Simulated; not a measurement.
# B4Zr2, PBE: a self-consistent calculation at fixed positions

Program: an electronic-structure code (development build), plane waves with its own PAW datasets. The cell is a known structure type with other elements put in, then strained and with its atoms displaced. It was generated, and needn't be a real material.

## Input

Lengths are in Å, energies in eV and positions fractional. Keys for the starting density, mixing and convergence are left out.

```yaml
crystal:
  lattice:
    - [3.250003, 0.010414, -0.024077]
    - [1.606165, -5.828715, -0.001206]
    - [0.023548, 0.005857, -3.096066]
  atoms:
    - { symbol: B, position: [0.389, 0.128317, 0.760994] }
    - { symbol: B, position: [0.528436, 0.866635, 0.224853] }
    - { symbol: Zr, position: [0.100786, 0.809928, 0.72618] }
    - { symbol: Zr, position: [0.853189, 0.217156, 0.188936] }
    - { symbol: B, position: [0.8193, 0.462195, 0.714719] }
    - { symbol: B, position: [0.265638, 0.512521, 0.277627] }
kpoints:
  mp_grid: { grid: [6, 3, 6], shift: [0.0, 0.5, 0.5] }
magnetization:
  spin_polarized: false
scf:
  occupations: { method: cold, width: 0.2516 }
  lower_state_search: "off"
hamiltonian:
  pseudopotentials: { kind: paw }
  xc: pbe
basis:
  ecutwfc: 420
```

## Result

- Free energy: -8985.8757 eV per cell, -1497.6459 eV per atom (its zero depends on the PAW datasets)
- Energy extrapolated to zero smearing: -8985.8765 eV per cell
- Valence electrons: 36
- k-points at the start of the run: 54
- Spin: not polarised

Electrons near each atom are the smooth valence density's integral over a sphere (radii in Å: B 1.15, Zr 1.40). The spheres may overlap, only waves up to 11 Å⁻¹ are summed, and the values aren't ionic charges.

| Atom | Electrons |
|---|---|
| B 1 | 3.12 |
| B 2 | 3.08 |
| Zr 3 | 10.95 |
| Zr 4 | 11.18 |
| B 5 | 2.94 |
| B 6 | 2.82 |

Long-wave Fourier components of the smooth valence density, as its integral over the cell times exp(-iG·r), in electrons:

| h k l | d, Å | Re | Im |
|---|---|---|---|
| 0 1 0 | 5.834 | 4.16 | -0.83 |
| 1 0 0 | 3.136 | 6.88 | 0.51 |
| 1 1 0 | 3.125 | 8.43 | -0.14 |
| 0 0 1 | 3.096 | 1.21 | 0.34 |
| 0 2 0 | 2.917 | -7.49 | 2.09 |
| 0 1 -1 | 2.739 | 8.40 | -3.67 |
| 0 1 1 | 2.731 | -6.81 | -1.60 |
| 1 -1 0 | 2.502 | -5.53 | -1.01 |
| 1 2 0 | 2.486 | -2.92 | -0.21 |
| 1 0 1 | 2.220 | 4.57 | 2.91 |
| 1 1 1 | 2.214 | -2.09 | -1.43 |
| 1 0 -1 | 2.186 | -4.13 | 0.02 |
| 1 1 -1 | 2.185 | 3.33 | -0.52 |
| 0 2 -1 | 2.127 | 1.80 | -1.34 |

This state isn't known to be the ground state.
